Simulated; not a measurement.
# Ga2Si4, PBE: a self-consistent calculation at fixed positions

Program: an electronic-structure code (development build), plane waves with its own PAW datasets. The cell is a known structure type with other elements put in, then strained and with its atoms displaced. It was generated, and needn't be a real material.

## Input

Lengths are in Å, energies in eV and positions fractional. Keys for the starting density, mixing and convergence are left out.

```yaml
crystal:
  lattice:
    - [0.031787, 3.737498, -0.001637]
    - [3.683735, 0.031787, 0.032103]
    - [1.802189, 1.887476, -6.46311]
  atoms:
    - { symbol: Ga, position: [0.999809, 0.0133, 0.989505] }
    - { symbol: Ga, position: [0.784426, 0.278817, 0.490274] }
    - { symbol: Si, position: [0.393131, 0.448467, 0.180101] }
    - { symbol: Si, position: [0.183249, 0.654179, 0.667369] }
    - { symbol: Si, position: [0.285489, 0.812544, 0.338982] }
    - { symbol: Si, position: [0.601758, 0.602621, 0.84132] }
kpoints:
  mp_grid: { grid: [5, 5, 3], shift: [0.5, 0.0, 0.5] }
magnetization:
  spin_polarized: false
scf:
  occupations: { method: fermi_dirac }
  lower_state_search: "off"
hamiltonian:
  pseudopotentials: { kind: paw }
  xc: pbe
basis:
  ecutwfc: 420
```

## Result

- Free energy: -10104.3872 eV per cell, -1684.0645 eV per atom (its zero depends on the PAW datasets)
- Energy extrapolated to zero smearing: -10104.3414 eV per cell
- Valence electrons: 42
- k-points at the start of the run: 38
- Spin: not polarised

Electrons near each atom are the smooth valence density's integral over a sphere (radii in Å: Ga 1.40, Si 1.40). The spheres may overlap, only waves up to 11 Å⁻¹ are summed, and the values aren't ionic charges.

| Atom | Electrons |
|---|---|
| Ga 1 | 12.07 |
| Ga 2 | 12.13 |
| Si 3 | 4.10 |
| Si 4 | 3.97 |
| Si 5 | 4.20 |
| Si 6 | 3.93 |

Long-wave Fourier components of the smooth valence density, as its integral over the cell times exp(-iG·r), in electrons:

| h k l | d, Å | Re | Im |
|---|---|---|---|
| 0 0 1 | 6.478 | -0.19 | -0.10 |
| 1 0 1 | 3.592 | 5.07 | -6.42 |
| 1 0 0 | 3.590 | 9.69 | 6.47 |
| 0 1 0 | 3.559 | 4.88 | -7.18 |
| 0 1 1 | 3.526 | 8.66 | 7.46 |
| 0 0 2 | 3.239 | 16.0 | 2.65 |
| 1 0 2 | 2.827 | 9.36 | 10.3 |
| 0 1 -1 | 2.826 | 10.7 | 7.10 |
| 1 0 -1 | 2.824 | 6.61 | -8.60 |
| 0 1 2 | 2.779 | 8.33 | -8.33 |
| 1 1 1 | 2.646 | 0.49 | 2.00 |
| 1 -1 0 | 2.601 | -0.08 | 1.30 |
| 1 1 0 | 2.459 | 16.6 | -3.67 |
| 1 1 2 | 2.439 | 16.5 | -1.88 |

This state isn't known to be the ground state.
